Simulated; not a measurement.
# Mn2F4, r2SCAN +U with spin-orbit coupling: a self-consistent calculation at fixed positions

Program: an electronic-structure code (development build), plane waves with its own PAW datasets. The cell is strained, with displaced atoms. It was generated, and needn't be a real material.

## Input

Lengths are in Å, energies in eV and positions fractional. Keys for the starting density, mixing and convergence are left out.

```yaml
crystal:
  lattice:
    - [4.902013, -0.011198, 0.075793]
    - [-0.011198, 4.904906, -0.003079]
    - [0.051485, -0.002091, 3.335638]
  atoms:
    - { symbol: Mn, position: [0.996619, 0.995692, 0.027296], spin: 4.5, spin_axis: [0.01543, -0.00063, 0.99988] }
    - { symbol: Mn, position: [0.526519, 0.49548, 0.512732], spin: -4.5, spin_axis: [0.01543, -0.00063, 0.99988] }
    - { symbol: F, position: [0.297189, 0.318011, 0.981742] }
    - { symbol: F, position: [0.177631, 0.824467, 0.516578] }
    - { symbol: F, position: [0.692309, 0.680867, 0.023348] }
    - { symbol: F, position: [0.809497, 0.185844, 0.516927] }
kpoints:
  mp_grid: { grid: [4, 4, 5], shift: [0.5, 0.5, 0.0] }
magnetization:
  noncollinear: true
  spin_orbit: true
scf:
  occupations: { method: fermi_dirac }
hamiltonian:
  pseudopotentials: { kind: paw_fr }
  xc: r2scan
  hubbard:
    projectors: all-electron-ortho-atomic
    sites: [{ species: Mn, l: d, u_eff: 3.76 }]
basis:
  ecutwfc: 500
```

## Result

- Free energy: -11049.3356 eV per cell, -1841.5559 eV per atom (its zero depends on the PAW datasets)
- Energy extrapolated to zero smearing: -11049.3356 eV per cell
- Valence electrons: 58
- k-points at the start of the run: 80
- Spin: spinor wavefunctions
- Total spin moment of the cell: about (0.0, 0.0, 0.0) μB

Electrons near each atom are the smooth valence density's integral over a sphere (radii in Å: Mn 1.40, F 0.96). The spheres may overlap, only waves up to 11 Å⁻¹ are summed, and the values aren't ionic charges. The spin moments are the program's own, under a smooth weight round each atom that overlaps its neighbours', so an atom can show some of a neighbour's spin and they needn't add up to the total.

| Atom | Electrons | Spin moment (x, y, z), μB |
|---|---|---|
| Mn 1 | 14.09 | 0.07, 0.00, 4.38 |
| Mn 2 | 14.02 | -0.07, 0.00, -4.38 |
| F 3 | 6.76 | 0.00, 0.00, -0.10 |
| F 4 | 6.77 | 0.00, 0.00, 0.27 |
| F 5 | 6.79 | 0.00, 0.00, -0.21 |
| F 6 | 6.78 | 0.00, 0.00, 0.10 |

Eigenvalues of the Hubbard occupation matrices (spin and orbital together):

- Mn 1 3d: 0.02 0.02 0.02 0.06 0.07 0.99 0.99 1.00 1.00 1.00
- Mn 2 3d: 0.02 0.02 0.02 0.05 0.07 0.99 1.00 1.00 1.00 1.00

Long-wave Fourier components of the smooth valence density, as its integral over the cell times exp(-iG·r), in electrons:

| h k l | d, Å | Re | Im |
|---|---|---|---|
| 0 1 0 | 4.905 | 0.06 | -0.23 |
| 1 0 0 | 4.900 | 1.22 | 2.36 |
| 1 -1 0 | 3.474 | 25.9 | -2.44 |
| 1 1 0 | 3.459 | 25.2 | -1.19 |
| 0 0 1 | 3.334 | -0.16 | 0.06 |
| 1 0 1 | 2.797 | 13.0 | -3.66 |
| 0 1 -1 | 2.759 | 9.30 | 2.57 |
| 0 1 1 | 2.756 | 12.0 | -1.27 |
| 1 0 -1 | 2.718 | 10.4 | 0.18 |
| 0 2 0 | 2.452 | 5.65 | 1.37 |
| 2 0 0 | 2.450 | 3.53 | -3.63 |
| 1 -1 1 | 2.434 | 16.0 | 0.78 |
| 1 1 1 | 2.426 | -17.3 | 1.62 |
| 1 -1 -1 | 2.379 | 15.6 | 4.04 |

This state isn't known to be the ground state.
